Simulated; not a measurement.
# B3NaBa4N6, PBE: a self-consistent calculation at fixed positions

Program: an electronic-structure code (development build), plane waves with its own PAW datasets. The cell is strained, with displaced atoms. It was generated, and needn't be a real material.

## Input

Lengths are in Å, energies in eV and positions fractional. Keys for the starting density, mixing and convergence are left out.

```yaml
crystal:
  lattice:
    - [-3.93897, 3.911382, 4.123481]
    - [3.769324, -3.77579, 3.818243]
    - [4.074847, 3.911667, -3.987889]
  atoms:
    - { symbol: B, position: [0.984906, 0.477917, 0.474667] }
    - { symbol: B, position: [0.497056, 0.0032, 0.516696] }
    - { symbol: B, position: [0.497394, 0.49147, 0.011466] }
    - { symbol: Na, position: [0.999384, 0.994429, 0.996809] }
    - { symbol: Ba, position: [0.493345, 0.490025, 0.478882] }
    - { symbol: Ba, position: [0.494805, 0.990445, 0.996719] }
    - { symbol: Ba, position: [0.013592, 0.011266, 0.503237] }
    - { symbol: Ba, position: [0.008165, 0.504518, 0.004581] }
    - { symbol: "N", position: [0.022728, 0.338584, 0.331342] }
    - { symbol: "N", position: [0.339103, 0.028215, 0.339162] }
    - { symbol: "N", position: [0.998817, 0.651826, 0.666577] }
    - { symbol: "N", position: [0.675027, 0.005011, 0.675909] }
    - { symbol: "N", position: [0.314687, 0.326304, 0.990128] }
    - { symbol: "N", position: [0.653687, 0.661891, 0.986265] }
kpoints:
  mp_grid: { grid: [3, 4, 3], shift: [0.5, 0.0, 0.0] }
magnetization:
  spin_polarized: false
scf:
  occupations: { method: fermi_dirac }
  lower_state_search: "off"
hamiltonian:
  pseudopotentials: { kind: paw }
  xc: pbe
basis:
  ecutwfc: 420
```

## Result

- Free energy: -28069.1798 eV per cell, -2004.9414 eV per atom (its zero depends on the PAW datasets)
- Energy extrapolated to zero smearing: -28069.1798 eV per cell
- Valence electrons: 88
- k-points at the start of the run: 19
- Spin: not polarised

Electrons near each atom are the smooth valence density's integral over a sphere (radii in Å: B 1.15, Na 1.40, Ba 1.40, N 1.02). The spheres may overlap, only waves up to 11 Å⁻¹ are summed, and the values aren't ionic charges.

| Atom | Electrons |
|---|---|
| B 1 | 4.50 |
| B 2 | 4.27 |
| B 3 | 4.33 |
| Na 4 | 8.35 |
| Ba 5 | 7.44 |
| Ba 6 | 7.40 |
| Ba 7 | 7.40 |
| Ba 8 | 7.42 |
| N 9 | 5.16 |
| N 10 | 5.00 |
| N 11 | 4.99 |
| N 12 | 5.08 |
| N 13 | 5.13 |
| N 14 | 4.97 |

Long-wave Fourier components of the smooth valence density, as the integral over the cell of the density times exp(-iG·r), in electrons:

| h k l | d, Å | Re | Im |
|---|---|---|---|
| 1 0 -1 | 5.701 | 6.73 | -0.10 |
| 1 0 0 | 5.669 | 5.92 | -2.19 |
| 0 0 1 | 5.635 | 5.95 | -0.07 |
| 0 1 -1 | 5.471 | 6.63 | 0.38 |
| 0 1 0 | 5.456 | 5.17 | -1.80 |
| 1 -1 0 | 5.437 | 6.55 | 0.56 |
| 1 1 -1 | 3.966 | 4.29 | -0.07 |
| 1 -1 -1 | 3.917 | 4.58 | 1.84 |
| 1 -1 1 | 3.908 | 4.06 | 0.03 |
| 2 0 -1 | 3.292 | -5.23 | 0.62 |
| 1 0 -2 | 3.272 | -6.17 | 0.00 |
| 1 0 1 | 3.254 | -6.47 | 0.25 |
| 1 1 -2 | 3.252 | -4.79 | -0.73 |
| 1 1 0 | 3.234 | -7.35 | 0.08 |

This state isn't known to be the ground state.
